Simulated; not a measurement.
# Li4In4S8, revPBE: a self-consistent calculation at fixed positions

Program: an electronic-structure code (development build), plane waves with its own PAW datasets. The cell is a slab in vacuum. It was generated, and needn't be a real material.

## Input

Lengths are in Å, energies in eV and positions fractional. Keys for the starting density, mixing and convergence are left out.

```yaml
crystal:
  lattice:
    - [6.742115, 0.0, 0.0]
    - [0.045705, -6.373912, 0.0]
    - [0.0, 0.0, 23.41865146]
  atoms:
    - { symbol: Li, position: [0.111819, 0.573983, 0.63352347] }
    - { symbol: Li, position: [0.635593, 0.552453, 0.5383865] }
    - { symbol: Li, position: [0.877886, 0.089327, 0.36295856] }
    - { symbol: Li, position: [0.370328, 0.069145, 0.46426495] }
    - { symbol: In, position: [0.405369, 0.057046, 0.62524392] }
    - { symbol: In, position: [0.92548, 0.024498, 0.54053785] }
    - { symbol: In, position: [0.584156, 0.55156, 0.36832397] }
    - { symbol: In, position: [0.102163, 0.560474, 0.46010257] }
    - { symbol: S, position: [0.584798, 0.158143, 0.53905285] }
    - { symbol: S, position: [0.083882, 0.190425, 0.63704144] }
    - { symbol: S, position: [0.443064, 0.636546, 0.44955729] }
    - { symbol: S, position: [0.884993, 0.690581, 0.37142897] }
    - { symbol: S, position: [0.410865, 0.674964, 0.61929063] }
    - { symbol: S, position: [0.912, 0.673737, 0.55156395] }
    - { symbol: S, position: [0.580327, 0.171075, 0.37057242] }
    - { symbol: S, position: [0.103284, 0.169074, 0.44882177] }
kpoints:
  mp_grid: { grid: [3, 3, 1], shift: [0.0, 0.0, 0.0] }
magnetization:
  spin_polarized: false
scf:
  occupations: { method: gaussian, width: 0.0362 }
  lower_state_search: "off"
hamiltonian:
  pseudopotentials: { kind: paw }
  xc: revpbe
efield:
  axis: 3
  dipole_correction: true
basis:
  ecutwfc: 420
```

## Result

- Free energy: -30481.5109 eV per cell, -1905.0944 eV per atom (its zero depends on the PAW datasets)
- Energy extrapolated to zero smearing: -30481.5109 eV per cell
- Valence electrons: 112
- k-points at the start of the run: 5
- Spin: not polarised

Electrons near each atom are the smooth valence density's integral over a sphere (radii in Å: Li 1.40, In 1.40, S 1.32). The spheres may overlap, only waves up to 11 Å⁻¹ are summed, and the values aren't ionic charges.

| Atom | Electrons |
|---|---|
| Li 1 | 2.94 |
| Li 2 | 3.11 |
| Li 3 | 2.93 |
| Li 4 | 3.30 |
| In 5 | 11.52 |
| In 6 | 11.55 |
| In 7 | 11.80 |
| In 8 | 11.44 |
| S 9 | 5.40 |
| S 10 | 5.31 |
| S 11 | 5.56 |
| S 12 | 5.42 |
| S 13 | 5.32 |
| S 14 | 5.52 |
| S 15 | 5.33 |
| S 16 | 5.40 |

Long-wave Fourier components of the smooth valence density, as its integral over the cell times exp(-iG·r), in electrons:

| h k l | d, Å | Re | Im |
|---|---|---|---|
| 0 0 1 | 23.419 | -91.3 | -0.77 |
| 0 0 2 | 11.709 | 42.7 | 0.53 |
| 0 0 3 | 7.806 | 3.87 | 0.67 |
| 1 0 0 | 6.742 | -1.19 | -1.11 |
| 1 0 1 | 6.479 | 9.80 | 3.58 |
| 1 0 -1 | 6.479 | -15.2 | -1.02 |
| 0 1 0 | 6.374 | 0.04 | 1.27 |
| 0 1 1 | 6.150 | 4.10 | 13.8 |
| 0 1 -1 | 6.150 | -4.54 | -17.0 |
| 0 0 4 | 5.855 | -24.5 | -1.78 |
| 1 0 2 | 5.843 | -1.46 | -4.06 |
| 1 0 -2 | 5.843 | 24.5 | 1.06 |
| 0 1 2 | 5.598 | -5.12 | -21.0 |
| 0 1 -2 | 5.598 | 6.36 | 25.1 |

This state isn't known to be the ground state.
